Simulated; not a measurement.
# Sn4Co4, PBE +U: a self-consistent calculation at fixed positions

Program: an electronic-structure code (development build), plane waves with its own PAW datasets. The cell is a known structure type with other elements put in, then strained and with its atoms displaced. It was generated, and needn't be a real material.

## Input

Lengths are in Å, energies in eV and positions fractional. Keys for the starting density, mixing and convergence are left out.

```yaml
crystal:
  lattice:
    - [4.961847, 0.019697, 0.019736]
    - [0.019697, 4.970552, 0.014425]
    - [0.019736, 0.014425, 4.956011]
  atoms:
    - { symbol: Sn, position: [0.871606, 0.868063, 0.87279] }
    - { symbol: Sn, position: [0.631678, 0.165262, 0.324958] }
    - { symbol: Sn, position: [0.413916, 0.639616, 0.201024] }
    - { symbol: Sn, position: [0.132624, 0.349327, 0.669628] }
    - { symbol: Co, position: [0.198212, 0.120002, 0.091126], spin: 3.0 }
    - { symbol: Co, position: [0.3487, 0.861316, 0.644777], spin: 3.0 }
    - { symbol: Co, position: [0.665601, 0.386162, 0.91229], spin: -3.0 }
    - { symbol: Co, position: [0.818031, 0.648169, 0.43888], spin: 3.0 }
kpoints:
  mp_grid: { grid: [4, 4, 4], shift: [0.0, 0.0, 0.0] }
magnetization:
  spin_polarized: true
scf:
  occupations: { method: fermi_dirac, width: 0.0276 }
hamiltonian:
  pseudopotentials: { kind: paw }
  xc: pbe
  hubbard:
    sites: [{ species: Co, l: d, u_eff: 6.05 }]
    projectors: all-electron-ortho-atomic
basis:
  ecutwfc: 420
```

## Result

- Free energy: -44584.0785 eV per cell, -5573.0098 eV per atom (its zero depends on the PAW datasets)
- Energy extrapolated to zero smearing: -44584.0752 eV per cell
- Valence electrons: 124
- k-points at the start of the run: 36
- Spin: collinear
- Total spin moment of the cell: about 3.1 μB

Electrons near each atom are the smooth valence density's integral over a sphere (radii in Å: Sn 1.40, Co 1.39). The spheres may overlap, only waves up to 11 Å⁻¹ are summed, and the values aren't ionic charges. The spin moments are the program's own, from other spheres that don't overlap.

| Atom | Electrons | Spin moment, μB |
|---|---|---|
| Sn 1 | 12.64 | -0.01 |
| Sn 2 | 12.70 | 0.00 |
| Sn 3 | 12.79 | 0.00 |
| Sn 4 | 12.58 | 0.00 |
| Co 5 | 17.05 | 1.16 |
| Co 6 | 16.72 | 1.82 |
| Co 7 | 17.14 | -1.03 |
| Co 8 | 17.06 | 1.14 |

Long-wave Fourier components of the smooth valence density, as its integral over the cell times exp(-iG·r), in electrons:

| h k l | d, Å | Re | Im |
|---|---|---|---|
| 0 1 0 | 4.970 | -0.21 | 1.52 |
| 1 0 0 | 4.962 | -7.17 | 2.50 |
| 0 0 1 | 4.956 | 3.06 | 3.12 |
| 1 1 0 | 3.525 | -1.07 | -18.9 |
| 1 0 1 | 3.520 | 2.15 | 6.70 |
| 0 1 1 | 3.520 | 1.71 | -17.6 |
| 0 1 -1 | 3.499 | 7.91 | -18.3 |
| 1 -1 0 | 3.498 | 6.16 | -16.9 |
| 1 0 -1 | 3.493 | -3.64 | -11.0 |
| 1 1 1 | 2.886 | 23.6 | -1.80 |
| 1 -1 1 | 2.860 | 17.0 | -11.7 |
| 1 1 -1 | 2.860 | 16.0 | -1.09 |
| 1 -1 -1 | 2.856 | 18.5 | 0.92 |
| 0 2 0 | 2.485 | -10.1 | 0.75 |

This state isn't known to be the ground state.
